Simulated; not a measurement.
# ZnCa2N2, r2SCAN: a self-consistent calculation at fixed positions

Program: an electronic-structure code (development build), plane waves with its own PAW datasets. The cell is disordered. It was generated, and needn't be a real material.

## Input

Lengths are in Å, energies in eV and positions fractional. Keys for the starting density, mixing and convergence are left out.

```yaml
crystal:
  lattice:
    - [5.009986, 0.798388, 0.052496]
    - [-0.9144, 4.078943, 0.258922]
    - [0.095467, -0.000416, 4.387622]
  atoms:
    - { symbol: Zn, position: [0.822186, 0.565894, 0.805275] }
    - { symbol: Ca, position: [0.186193, 0.101631, 0.786094] }
    - { symbol: Ca, position: [0.182989, 0.601383, 0.286187] }
    - { symbol: "N", position: [0.428594, 0.626091, 0.772737] }
    - { symbol: "N", position: [0.757812, 0.169252, 0.251747] }
kpoints:
  mp_grid: { grid: [4, 4, 4], shift: [0.0, 0.0, 0.0] }
magnetization:
  spin_polarized: false
scf:
  occupations: { method: cold, width: 0.0779 }
  lower_state_search: "off"
hamiltonian:
  pseudopotentials: { kind: paw }
  xc: r2scan
basis:
  ecutwfc: 500
```

## Result

- Free energy: -7735.6275 eV per cell, -1547.1255 eV per atom (its zero depends on the PAW datasets)
- Energy extrapolated to zero smearing: -7735.6297 eV per cell
- Valence electrons: 42
- k-points at the start of the run: 36
- Spin: not polarised

Electrons near each atom are the smooth valence density's integral over a sphere (radii in Å: Zn 1.40, Ca 1.40, N 1.02). The spheres may overlap, only waves up to 11 Å⁻¹ are summed, and the values aren't ionic charges.

| Atom | Electrons |
|---|---|
| Zn 1 | 11.21 |
| Ca 2 | 8.60 |
| Ca 3 | 8.53 |
| N 4 | 4.68 |
| N 5 | 4.32 |

Long-wave Fourier components of the smooth valence density, as the integral over the cell of the density times exp(-iG·r), in electrons:

| h k l | d, Å | Re | Im |
|---|---|---|---|
| 1 0 0 | 5.061 | 6.80 | -2.29 |
| 0 0 1 | 4.379 | 3.96 | 9.42 |
| 0 1 0 | 4.173 | -9.99 | 3.34 |
| 1 0 1 | 3.371 | -1.05 | 2.37 |
| 1 -1 0 | 3.325 | -2.49 | -3.21 |
| 1 0 -1 | 3.255 | 2.77 | 2.34 |
| 1 1 0 | 3.123 | -0.11 | -5.10 |
| 0 1 1 | 3.114 | -3.06 | -2.50 |
| 0 1 -1 | 2.936 | 1.12 | 2.56 |
| 1 -1 -1 | 2.679 | -9.00 | -15.1 |
| 1 1 1 | 2.626 | 14.2 | -11.6 |
| 1 -1 1 | 2.618 | 12.9 | 8.09 |
| 2 0 0 | 2.530 | -11.9 | 1.56 |
| 1 1 -1 | 2.467 | -17.6 | 3.46 |

This state isn't known to be the ground state.
